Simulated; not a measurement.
# Th2H4, PBE: a self-consistent calculation at fixed positions

Program: an electronic-structure code (development build), plane waves with its own PAW datasets. The cell is strained, with displaced atoms. It was generated, and needn't be a real material.

## Input

Lengths are in Å, energies in eV and positions fractional. Keys for the starting density, mixing and convergence are left out.

```yaml
crystal:
  lattice:
    - [0.023585, 3.993152, 4.82731]
    - [1.982958, -2.064053, 2.478269]
    - [2.028099, 2.098416, -2.487053]
  atoms:
    - { symbol: Th, position: [0.966793, 0.962472, 0.007715] }
    - { symbol: Th, position: [0.498021, 0.542602, 0.448906] }
    - { symbol: H, position: [0.339789, 0.872883, 0.082308] }
    - { symbol: H, position: [0.859194, 0.418805, 0.675146] }
    - { symbol: H, position: [0.090785, 0.605101, 0.297316] }
    - { symbol: H, position: [0.599856, 0.069063, 0.828257] }
kpoints:
  mp_grid: { grid: [3, 5, 5], shift: [0.0, 0.5, 0.0] }
magnetization:
  spin_polarized: false
scf:
  occupations: { method: fermi_dirac }
  lower_state_search: "off"
hamiltonian:
  pseudopotentials: { kind: paw }
  xc: pbe
basis:
  ecutwfc: 420
```

## Result

- Free energy: -26532.8296 eV per cell, -4422.1383 eV per atom (its zero depends on the PAW datasets)
- Energy extrapolated to zero smearing: -26532.7942 eV per cell
- Valence electrons: 28
- k-points at the start of the run: 38
- Spin: not polarised

Electrons near each atom are the smooth valence density's integral over a sphere (radii in Å: Th 1.40, H 0.66). The spheres may overlap, only waves up to 11 Å⁻¹ are summed, and the values aren't ionic charges.

| Atom | Electrons |
|---|---|
| Th 1 | 8.62 |
| Th 2 | 8.58 |
| H 3 | 0.69 |
| H 4 | 0.73 |
| H 5 | 0.70 |
| H 6 | 0.74 |

Long-wave Fourier components of the smooth valence density, as its integral over the cell times exp(-iG·r), in electrons:

| h k l | d, Å | Re | Im |
|---|---|---|---|
| 1 0 0 | 6.161 | -0.06 | 1.75 |
| 0 0 1 | 3.419 | 0.74 | -1.50 |
| 0 1 0 | 3.370 | 0.01 | 2.74 |
| 0 1 -1 | 3.186 | 7.49 | -1.13 |
| 1 0 -1 | 3.108 | 8.31 | -0.16 |
| 1 1 0 | 3.096 | 6.82 | 0.60 |
| 2 0 0 | 3.080 | 7.61 | 1.70 |
| 1 1 -1 | 3.065 | -0.12 | 4.18 |
| 1 0 1 | 2.883 | 4.32 | 0.75 |
| 1 -1 0 | 2.835 | 3.94 | 0.52 |
| 1 -1 1 | 2.641 | 0.03 | -1.82 |
| 2 1 -1 | 2.447 | 1.43 | -0.28 |
| 2 1 0 | 2.402 | -0.49 | 1.49 |
| 2 0 -1 | 2.396 | 0.01 | 1.73 |

This state isn't known to be the ground state.
